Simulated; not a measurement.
# BaMg2Li2Si2, r2SCAN: a self-consistent calculation at fixed positions

Program: an electronic-structure code (development build), plane waves with its own PAW datasets. The cell is disordered. It was generated, and needn't be a real material.

## Input

Lengths are in Å, energies in eV and positions fractional. Keys for the starting density, mixing and convergence are left out.

```yaml
crystal:
  lattice:
    - [5.335752, -0.323717, 0.027928]
    - [0.218411, 6.036664, -0.564949]
    - [0.476743, 0.239986, 5.184064]
  atoms:
    - { symbol: Ba, position: [0.920956, 0.000813, 0.558415] }
    - { symbol: Mg, position: [0.204464, 0.515278, 0.452334] }
    - { symbol: Mg, position: [0.691997, 0.494926, 0.723913] }
    - { symbol: Li, position: [0.623247, 0.180681, 0.102617] }
    - { symbol: Li, position: [0.386861, 0.85039, 0.85297] }
    - { symbol: Si, position: [0.239762, 0.320801, 0.898115] }
    - { symbol: Si, position: [0.97645, 0.682067, 0.0689] }
kpoints:
  mp_grid: { grid: [4, 3, 4], shift: [0.0, 0.0, 0.5] }
magnetization:
  spin_polarized: false
scf:
  occupations: { method: cold, width: 0.2862 }
  lower_state_search: "off"
hamiltonian:
  pseudopotentials: { kind: paw }
  xc: r2scan
basis:
  ecutwfc: 500
```

## Result

- Free energy: -11504.0787 eV per cell, -1643.4398 eV per atom (its zero depends on the PAW datasets)
- Energy extrapolated to zero smearing: -11504.0739 eV per cell
- Valence electrons: 44
- k-points at the start of the run: 24
- Spin: not polarised

Electrons near each atom are the smooth valence density's integral over a sphere (radii in Å: Ba 1.40, Mg 1.40, Li 1.40, Si 1.40). The spheres may overlap, only waves up to 11 Å⁻¹ are summed, and the values aren't ionic charges.

| Atom | Electrons |
|---|---|
| Ba 1 | 7.46 |
| Mg 2 | 8.92 |
| Mg 3 | 8.98 |
| Li 4 | 2.55 |
| Li 5 | 2.65 |
| Si 6 | 3.14 |
| Si 7 | 3.10 |

Long-wave Fourier components of the smooth valence density, as its integral over the cell times exp(-iG·r), in electrons:

| h k l | d, Å | Re | Im |
|---|---|---|---|
| 0 1 0 | 6.060 | -10.5 | 0.41 |
| 1 0 0 | 5.321 | 4.68 | 0.64 |
| 0 0 1 | 5.184 | -7.84 | 9.34 |
| 1 -1 0 | 4.040 | 1.56 | 1.01 |
| 0 1 -1 | 4.022 | 4.11 | 2.31 |
| 1 1 0 | 3.958 | 4.02 | 5.03 |
| 1 0 1 | 3.898 | -13.2 | -0.10 |
| 0 1 1 | 3.861 | 4.08 | -4.35 |
| 1 0 -1 | 3.552 | 1.13 | 5.90 |
| 1 -1 1 | 3.350 | 3.45 | -3.29 |
| 1 1 1 | 3.211 | 7.58 | -2.08 |
| 1 1 -1 | 3.084 | -13.4 | -9.35 |
| 1 -1 -1 | 3.045 | -8.94 | -12.2 |
| 0 2 0 | 3.030 | 14.2 | -0.54 |

This state isn't known to be the ground state.
